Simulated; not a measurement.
# Ni4Si4Ho2, r2SCAN: a self-consistent calculation at fixed positions

Program: an electronic-structure code (development build), plane waves with its own PAW datasets. The cell is a known structure type with other elements put in, at an estimated volume. It was generated, and needn't be a real material.

## Input

Lengths are in Å, energies in eV and positions fractional. Keys for the starting density, mixing and convergence are left out.

```yaml
crystal:
  lattice:
    - [4.580636, 2.831379, 0.0]
    - [4.580636, -2.831379, 0.0]
    - [-0.057837, -2.831379, -6.017238]
  atoms:
    - { symbol: Ni, position: [0.522, 0.5345, 0.8001] }
    - { symbol: Ni, position: [0.1654, 0.2781, 0.6999] }
    - { symbol: Ni, position: [0.478, 0.4655, 0.1999] }
    - { symbol: Ni, position: [0.8346, 0.7219, 0.3001] }
    - { symbol: Si, position: [0.475, 0.845, 0.978] }
    - { symbol: Si, position: [0.677, 0.503, 0.522] }
    - { symbol: Si, position: [0.525, 0.155, 0.022] }
    - { symbol: Si, position: [0.323, 0.497, 0.478] }
    - { symbol: Ho, position: [0.8697, 0.8803, 0.75] }
    - { symbol: Ho, position: [0.1303, 0.1197, 0.25] }
kpoints:
  mp_grid: { grid: [4, 4, 3], shift: [0.5, 0.0, 0.5] }
magnetization:
  spin_polarized: false
scf:
  occupations: { method: fermi_dirac, width: 0.1194 }
  lower_state_search: standard
hamiltonian:
  pseudopotentials: { kind: paw }
  xc: r2scan
basis:
  ecutwfc: 500
```

## Result

- Free energy: -48595.8745 eV per cell, -4859.5874 eV per atom (its zero depends on the PAW datasets)
- Energy extrapolated to zero smearing: -48595.3540 eV per cell
- Valence electrons: 130
- k-points at the start of the run: 24
- Spin: not polarised

Electrons near each atom are the smooth valence density's integral over a sphere (radii in Å: Ni 1.38, Si 1.40, Ho 1.40). The spheres may overlap, only waves up to 11 Å⁻¹ are summed, and the values aren't ionic charges.

| Atom | Electrons |
|---|---|
| Ni 1 | 18.18 |
| Ni 2 | 18.18 |
| Ni 3 | 18.18 |
| Ni 4 | 18.18 |
| Si 5 | 4.45 |
| Si 6 | 4.45 |
| Si 7 | 4.45 |
| Si 8 | 4.45 |
| Ho 9 | 18.90 |
| Ho 10 | 18.90 |

Long-wave Fourier components of the smooth valence density, as the integral over the cell of the density times exp(-iG·r), in electrons:

| h k l | d, Å | Re | Im |
|---|---|---|---|
| 0 1 0 | 4.480 | -13.9 | 0.00 |
| 1 0 -1 | 4.480 | -13.9 | 0.00 |
| 0 1 1 | 4.464 | -0.92 | 0.00 |
| 1 0 0 | 4.464 | 0.92 | 0.00 |
| 1 1 -1 | 3.662 | 24.1 | 0.00 |
| 1 1 1 | 3.628 | 4.32 | 0.00 |
| 0 1 -1 | 3.090 | -4.19 | 0.00 |
| 1 0 -2 | 3.090 | 4.19 | 0.00 |
| 0 1 2 | 3.075 | -15.5 | 0.00 |
| 1 0 1 | 3.075 | -15.5 | 0.00 |
| 0 0 2 | 3.009 | -67.1 | 0.00 |
| 1 -1 -1 | 2.831 | 19.8 | 0.00 |
| 1 2 0 | 2.628 | -42.7 | 0.00 |
| 2 1 -1 | 2.628 | 42.8 | 0.00 |

This state isn't known to be the ground state. Spin polarisation was switched off, and a magnetic state may lie much lower.
